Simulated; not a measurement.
# CaCl2Sb2, a composed functional: a self-consistent calculation at fixed positions

Program: an electronic-structure code (development build), plane waves with its own PAW datasets. The cell is a known structure type with other elements put in, at an estimated volume. It was generated, and needn't be a real material.

## Input

Lengths are in Å, energies in eV and positions fractional. Keys for the starting density, mixing and convergence are left out.

```yaml
crystal:
  lattice:
    - [4.884988, 0.0, 0.0]
    - [-2.442494, 4.230525, 0.0]
    - [0.0, 0.0, 7.945968]
  atoms:
    - { symbol: Ca, position: [0.0, 0.0, 0.0] }
    - { symbol: Cl, position: [0.3333, 0.6667, 0.6315] }
    - { symbol: Cl, position: [0.6667, 0.3333, 0.3685] }
    - { symbol: Sb, position: [0.3333, 0.6667, 0.246] }
    - { symbol: Sb, position: [0.6667, 0.3333, 0.754] }
kpoints:
  mp_grid: { grid: [4, 4, 3], shift: [0.0, 0.0, 0.0] }
magnetization:
  spin_polarized: false
scf:
  occupations: { method: fermi_dirac, width: 0.0428 }
  lower_state_search: "off"
hamiltonian:
  pseudopotentials: { kind: paw }
  xc: { exchange: { rpbe: 0.46, b88: 0.54 }, correlation: pbesol }
basis:
  ecutwfc: 420
```

## Result

- Free energy: -17015.8605 eV per cell, -3403.1721 eV per atom (its zero depends on the PAW datasets)
- Energy extrapolated to zero smearing: -17015.8326 eV per cell
- Valence electrons: 54
- k-points at the start of the run: 17
- Spin: not polarised

Electrons near each atom are the smooth valence density's integral over a sphere (radii in Å: Ca 1.40, Cl 1.28, Sb 1.40). The spheres may overlap, only waves up to 11 Å⁻¹ are summed, and the values aren't ionic charges.

| Atom | Electrons |
|---|---|
| Ca 1 | 8.33 |
| Cl 2 | 6.11 |
| Cl 3 | 6.11 |
| Sb 4 | 12.86 |
| Sb 5 | 12.86 |

Long-wave Fourier components of the smooth valence density, as its integral over the cell times exp(-iG·r), in electrons:

| h k l | d, Å | Re | Im |
|---|---|---|---|
| 0 0 1 | 7.946 | 0.93 | 0.00 |
| 1 0 0 | 4.231 | -9.10 | 0.00 |
| 0 1 0 | 4.231 | -9.10 | 0.00 |
| 1 -1 0 | 4.231 | -9.11 | 0.00 |
| 0 0 2 | 3.973 | -15.3 | 0.00 |
| 0 1 1 | 3.734 | 21.3 | 0.00 |
| 0 1 -1 | 3.734 | -2.93 | 0.00 |
| 1 0 1 | 3.734 | -2.93 | 0.00 |
| 1 0 -1 | 3.734 | 21.3 | 0.00 |
| 1 -1 1 | 3.734 | 21.3 | 0.00 |
| 1 -1 -1 | 3.734 | -2.92 | 0.00 |
| 0 1 2 | 2.896 | 20.8 | 0.00 |
| 0 1 -2 | 2.896 | 7.72 | 0.00 |
| 1 0 2 | 2.896 | 7.72 | 0.00 |

This state isn't known to be the ground state.
